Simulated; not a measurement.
# Pb2Sb2CaHg2Yb, PBE: a self-consistent calculation at fixed positions

Program: an electronic-structure code (development build), plane waves with its own PAW datasets. The cell is a stack of two films. It was generated, and needn't be a real material.

## Input

Lengths are in Å, energies in eV and positions fractional. Keys for the starting density, mixing and convergence are left out.

```yaml
crystal:
  lattice:
    - [4.797652, 0.057373, -0.04394]
    - [2.456077, 5.031627, 0.050054]
    - [-0.096862, 0.159106, 10.971113]
  atoms:
    - { symbol: Pb, position: [0.64595, 0.778532, 0.244517] }
    - { symbol: Pb, position: [0.880776, 0.086719, 0.030355] }
    - { symbol: Sb, position: [0.725466, 0.73719, 0.55615] }
    - { symbol: Sb, position: [0.96439, 0.127748, 0.32004] }
    - { symbol: Ca, position: [0.204855, 0.401806, 0.436408] }
    - { symbol: Hg, position: [0.047933, 0.340918, 0.729414] }
    - { symbol: Hg, position: [0.623415, 0.450025, 0.852218] }
    - { symbol: Yb, position: [0.883183, 0.936816, 0.810373] }
kpoints:
  mp_grid: { grid: [4, 4, 2], shift: [0.0, 0.5, 0.0] }
magnetization:
  spin_polarized: true
scf:
  occupations: { method: fermi_dirac }
hamiltonian:
  pseudopotentials: { kind: paw }
  xc: pbe
basis:
  ecutwfc: 420
```

## Result

- Free energy: -80016.7937 eV per cell, -10002.0992 eV per atom (its zero depends on the PAW datasets)
- Energy extrapolated to zero smearing: -80016.7023 eV per cell
- Valence electrons: 132
- k-points at the start of the run: 16
- Spin: collinear, with every site's spin moment under 0.01 μB

Electrons near each atom are the smooth valence density's integral over a sphere (radii in Å: Pb 1.40, Sb 1.40, Ca 1.40, Hg 1.40, Yb 1.40). The spheres may overlap, only waves up to 11 Å⁻¹ are summed, and the values aren't ionic charges.

| Atom | Electrons |
|---|---|
| Pb 1 | 11.96 |
| Pb 2 | 12.15 |
| Sb 3 | 13.19 |
| Sb 4 | 13.16 |
| Ca 5 | 8.67 |
| Hg 6 | 18.90 |
| Hg 7 | 18.97 |
| Yb 8 | 22.26 |

Long-wave Fourier components of the smooth valence density, as its integral over the cell times exp(-iG·r), in electrons:

| h k l | d, Å | Re | Im |
|---|---|---|---|
| 0 0 1 | 10.966 | 2.85 | 28.5 |
| 0 0 2 | 5.483 | -30.0 | 28.7 |
| 0 1 0 | 5.000 | 6.41 | -7.32 |
| 0 1 1 | 4.601 | 16.7 | -19.5 |
| 0 1 -1 | 4.500 | 4.30 | 5.85 |
| 1 1 0 | 4.365 | 4.04 | -6.56 |
| 1 0 0 | 4.285 | 30.8 | 40.8 |
| 1 1 -1 | 4.061 | 40.6 | 2.56 |
| 1 1 1 | 4.050 | 24.9 | 10.2 |
| 1 0 -1 | 4.031 | 9.79 | 0.92 |
| 1 0 1 | 3.952 | -12.3 | 25.1 |
| 0 1 2 | 3.750 | 6.39 | 4.61 |
| 0 0 3 | 3.655 | -15.4 | -6.32 |
| 0 1 -2 | 3.642 | -14.6 | 5.08 |

This state isn't known to be the ground state.
